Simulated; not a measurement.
# Li2Cu2Cl8, PBE: a self-consistent calculation at fixed positions

Program: an electronic-structure code (development build), plane waves with its own PAW datasets. The cell is a known structure type with other elements put in, at an estimated volume. It was generated, and needn't be a real material.

## Input

Lengths are in Å, energies in eV and positions fractional. Keys for the starting density, mixing and convergence are left out.

```yaml
crystal:
  lattice:
    - [4.3294374, 0.0, 0.0]
    - [2.1647187, -8.96068042, 0.0]
    - [0.0, 0.0, -6.31562531]
  atoms:
    - { symbol: Li, position: [0.3083, 0.3834, 0.75] }
    - { symbol: Li, position: [0.6917, 0.6166, 0.25] }
    - { symbol: Cu, position: [0.0822, 0.8356, 0.75], spin: 1.0 }
    - { symbol: Cu, position: [0.9178, 0.1644, 0.25], spin: -1.0 }
    - { symbol: Cl, position: [0.1672, 0.6656, 0.4962] }
    - { symbol: Cl, position: [0.8328, 0.3344, 0.9962] }
    - { symbol: Cl, position: [0.8328, 0.3344, 0.5038] }
    - { symbol: Cl, position: [0.1672, 0.6656, 0.0038] }
    - { symbol: Cl, position: [0.0, 0.0, 0.0] }
    - { symbol: Cl, position: [0.0, 0.0, 0.5] }
    - { symbol: Cl, position: [0.5827, 0.8346, 0.75] }
    - { symbol: Cl, position: [0.4173, 0.1654, 0.25] }
kpoints:
  mp_grid: { grid: [4, 2, 3], shift: [0.5, 0.5, 0.5] }
magnetization:
  spin_polarized: true
scf:
  occupations: { method: methfessel_paxton, width: 0.0103 }
hamiltonian:
  pseudopotentials: { kind: paw }
  xc: pbe
basis:
  ecutwfc: 420
```

## Result

- Free energy: -22302.1400 eV per cell, -1858.5117 eV per atom (its zero depends on the PAW datasets)
- Energy extrapolated to zero smearing: -22302.1400 eV per cell
- Valence electrons: 100
- k-points at the start of the run: 8
- Spin: collinear
- Total spin moment of the cell: about -0.3 μB

Electrons near each atom are the smooth valence density's integral over a sphere (radii in Å: Li 1.40, Cu 1.40, Cl 1.28). The spheres may overlap, only waves up to 11 Å⁻¹ are summed, and the values aren't ionic charges. The spin moments are the program's own, from other spheres that don't overlap.

| Atom | Electrons | Spin moment, μB |
|---|---|---|
| Li 1 | 2.35 | 0.00 |
| Li 2 | 2.35 | 0.00 |
| Cu 3 | 19.43 | -0.03 |
| Cu 4 | 19.43 | -0.03 |
| Cl 5 | 6.24 | -0.02 |
| Cl 6 | 6.24 | -0.02 |
| Cl 7 | 6.24 | -0.02 |
| Cl 8 | 6.24 | -0.02 |
| Cl 9 | 6.33 | -0.03 |
| Cl 10 | 6.33 | -0.03 |
| Cl 11 | 6.34 | -0.03 |
| Cl 12 | 6.34 | -0.03 |

Long-wave Fourier components of the smooth valence density, as its integral over the cell times exp(-iG·r), in electrons:

| h k l | d, Å | Re | Im |
|---|---|---|---|
| 0 1 0 | 8.961 | 21.1 | 0.00 |
| 0 1 1 | 5.162 | -35.2 | 0.00 |
| 0 1 -1 | 5.162 | 35.2 | 0.00 |
| 0 2 0 | 4.480 | -19.9 | 0.00 |
| 1 0 0 | 4.208 | 37.7 | 0.00 |
| 1 1 0 | 4.208 | 37.7 | 0.00 |
| 0 2 1 | 3.654 | -39.0 | 0.00 |
| 0 2 -1 | 3.654 | 39.0 | 0.00 |
| 1 2 0 | 3.506 | -4.62 | 0.00 |
| 1 -1 0 | 3.506 | -4.62 | 0.00 |
| 1 0 1 | 3.502 | 14.1 | 0.00 |
| 1 0 -1 | 3.502 | -14.1 | 0.00 |
| 1 1 1 | 3.502 | -14.1 | 0.00 |
| 1 1 -1 | 3.502 | 14.1 | 0.00 |

This state isn't known to be the ground state.
